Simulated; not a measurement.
# Bi8O3K4, PBE: a self-consistent calculation at fixed positions

Program: an electronic-structure code (development build), plane waves with its own PAW datasets. The cell is a crystal's, with a point defect. It was generated, and needn't be a real material.

## Input

Lengths are in Å, energies in eV and positions fractional. Keys for the starting density, mixing and convergence are left out.

```yaml
crystal:
  lattice:
    - [0.086605, 6.352023, -0.037827]
    - [6.530233, -3.088343, -0.076811]
    - [2.944176, 0.095736, -9.981125]
  atoms:
    - { symbol: Bi, position: [0.499436, 0.510082, 0.992762] }
    - { symbol: Bi, position: [0.017903, 0.515419, 0.506262] }
    - { symbol: Bi, position: [0.58225, 0.98823, 0.763711] }
    - { symbol: Bi, position: [0.429974, 0.015439, 0.24285] }
    - { symbol: Bi, position: [0.12948, 0.901157, 0.892226] }
    - { symbol: Bi, position: [0.25802, 0.103406, 0.61549] }
    - { symbol: Bi, position: [0.860113, 0.104879, 0.128104] }
    - { symbol: Bi, position: [0.761191, 0.90793, 0.401635] }
    - { symbol: O, position: [0.081061, 0.841701, 0.434263] }
    - { symbol: O, position: [0.739932, 0.852809, 0.939147] }
    - { symbol: O, position: [0.909253, 0.176842, 0.566045] }
    - { symbol: K, position: [0.501697, 0.400089, 0.337356] }
    - { symbol: K, position: [0.081631, 0.601432, 0.155184] }
    - { symbol: K, position: [0.49121, 0.596111, 0.649196] }
    - { symbol: K, position: [0.896343, 0.376545, 0.862763] }
kpoints:
  mp_grid: { grid: [3, 3, 2], shift: [0.0, 0.0, 0.5] }
magnetization:
  spin_polarized: false
scf:
  occupations: { method: gaussian, width: 0.2584 }
  lower_state_search: "off"
hamiltonian:
  pseudopotentials: { kind: paw }
  xc: pbe
basis:
  ecutwfc: 420
```

## Result

- Free energy: -107016.2980 eV per cell, -7134.4199 eV per atom (its zero depends on the PAW datasets)
- Energy extrapolated to zero smearing: -107016.1241 eV per cell
- Valence electrons: 174
- k-points at the start of the run: 9
- Spin: not polarised

Electrons near each atom are the smooth valence density's integral over a sphere (radii in Å: Bi 1.40, O 0.95, K 1.40). The spheres may overlap, only waves up to 11 Å⁻¹ are summed, and the values aren't ionic charges.

| Atom | Electrons |
|---|---|
| Bi 1 | 12.85 |
| Bi 2 | 12.95 |
| Bi 3 | 12.91 |
| Bi 4 | 12.95 |
| Bi 5 | 12.93 |
| Bi 6 | 12.88 |
| Bi 7 | 13.01 |
| Bi 8 | 12.90 |
| O 9 | 5.57 |
| O 10 | 5.55 |
| O 11 | 5.52 |
| K 12 | 7.93 |
| K 13 | 7.93 |
| K 14 | 7.96 |
| K 15 | 7.94 |

Long-wave Fourier components of the smooth valence density, as its integral over the cell times exp(-iG·r), in electrons:

| h k l | d, Å | Re | Im |
|---|---|---|---|
| 0 0 1 | 9.937 | -3.88 | 2.22 |
| 0 1 0 | 6.277 | 26.1 | 3.79 |
| 0 1 1 | 6.202 | -2.22 | 4.13 |
| 1 0 0 | 5.718 | 1.36 | 6.19 |
| 1 -1 0 | 5.616 | -3.27 | 5.00 |
| 1 0 1 | 5.300 | -1.81 | 4.71 |
| 1 -1 -1 | 5.168 | 1.45 | -0.12 |
| 0 0 2 | 4.968 | 9.87 | 3.87 |
| 0 1 -1 | 4.713 | -1.12 | 2.49 |
| 1 0 -1 | 4.672 | -12.6 | 7.48 |
| 1 -1 1 | 4.651 | 2.93 | 5.22 |
| 0 1 2 | 4.619 | -45.7 | 11.7 |
| 1 0 2 | 4.053 | 14.5 | 2.16 |
| 1 -1 -2 | 3.971 | 8.69 | -2.21 |

This state isn't known to be the ground state.
